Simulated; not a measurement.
# Au4Fe4Sc2O2Cl2, RPBE: a self-consistent calculation at fixed positions

Program: an electronic-structure code (development build), plane waves with its own PAW datasets. The cell is a stack of two films. It was generated, and needn't be a real material.

## Input

Lengths are in Å, energies in eV and positions fractional. Keys for the starting density, mixing and convergence are left out.

```yaml
crystal:
  lattice:
    - [3.254612, 0.062342, 0.013964]
    - [-0.062342, -3.450297, 0.074309]
    - [0.079961, -0.4255, 20.287806]
  atoms:
    - { symbol: Au, position: [0.718879, 0.457514, 0.030561] }
    - { symbol: Au, position: [0.78236, 0.464907, 0.159386] }
    - { symbol: Au, position: [0.683352, 0.404013, 0.303436] }
    - { symbol: Au, position: [0.73294, 0.463713, 0.419677] }
    - { symbol: Fe, position: [0.292449, 0.927466, 0.093692], spin: 4.0 }
    - { symbol: Fe, position: [0.157191, 0.953634, 0.218372], spin: 4.0 }
    - { symbol: Fe, position: [0.222719, 0.854246, 0.348954], spin: 4.0 }
    - { symbol: Fe, position: [0.176747, 0.955208, 0.516967], spin: 4.0 }
    - { symbol: Sc, position: [0.408057, 0.063376, 0.936814] }
    - { symbol: Sc, position: [0.840517, 0.530679, 0.803026] }
    - { symbol: O, position: [0.776119, 0.06424, 0.864923] }
    - { symbol: O, position: [0.365422, 0.53908, 0.871656] }
    - { symbol: Cl, position: [0.444167, 0.030388, 0.72319] }
    - { symbol: Cl, position: [0.947428, 0.570114, 0.60286] }
kpoints:
  mp_grid: { grid: [6, 5, 1], shift: [0.0, 0.0, 0.0] }
magnetization:
  spin_polarized: true
scf:
  occupations: { method: fermi_dirac }
hamiltonian:
  pseudopotentials: { kind: paw }
  xc: rpbe
basis:
  ecutwfc: 420
```

## Result

- Free energy: -78183.3201 eV per cell, -5584.5229 eV per atom (its zero depends on the PAW datasets)
- Energy extrapolated to zero smearing: -78183.1682 eV per cell
- Valence electrons: 188
- k-points at the start of the run: 16
- Spin: collinear
- Total spin moment of the cell: about 12.4 μB

Electrons near each atom are the smooth valence density's integral over a sphere (radii in Å: Au 1.40, Fe 1.40, Sc 1.40, O 0.95, Cl 1.28). The spheres may overlap, only waves up to 11 Å⁻¹ are summed, and the values aren't ionic charges. The spin moments are the program's own, from other spheres that don't overlap.

| Atom | Electrons | Spin moment, μB |
|---|---|---|
| Au 1 | 18.06 | 0.06 |
| Au 2 | 18.14 | 0.14 |
| Au 3 | 18.22 | 0.15 |
| Au 4 | 18.03 | 0.11 |
| Fe 5 | 15.56 | 2.87 |
| Fe 6 | 15.54 | 2.84 |
| Fe 7 | 15.77 | 2.85 |
| Fe 8 | 14.93 | 3.21 |
| Sc 9 | 10.06 | -0.01 |
| Sc 10 | 9.79 | 0.00 |
| O 11 | 5.76 | -0.01 |
| O 12 | 5.72 | -0.01 |
| Cl 13 | 6.25 | 0.00 |
| Cl 14 | 6.22 | 0.11 |

Long-wave Fourier components of the smooth valence density, as its integral over the cell times exp(-iG·r), in electrons:

| h k l | d, Å | Re | Im |
|---|---|---|---|
| 0 0 1 | 20.273 | 12.2 | -47.6 |
| 0 0 2 | 10.137 | 0.19 | 11.4 |
| 0 0 3 | 6.758 | -8.41 | -10.4 |
| 0 0 4 | 5.068 | -10.1 | -15.3 |
| 0 0 5 | 4.055 | -3.41 | 5.42 |
| 0 1 0 | 3.446 | -7.22 | 4.28 |
| 0 1 1 | 3.422 | -0.63 | -2.86 |
| 0 0 6 | 3.379 | 9.67 | -14.7 |
| 0 1 -1 | 3.374 | -5.89 | -12.1 |
| 0 1 2 | 3.306 | 6.45 | -9.13 |
| 1 0 0 | 3.253 | -0.12 | 7.73 |
| 0 1 -2 | 3.221 | -1.85 | 8.39 |
| 1 0 1 | 3.216 | -13.4 | 4.13 |
| 1 0 -1 | 3.207 | -14.4 | 12.0 |

This state isn't known to be the ground state.
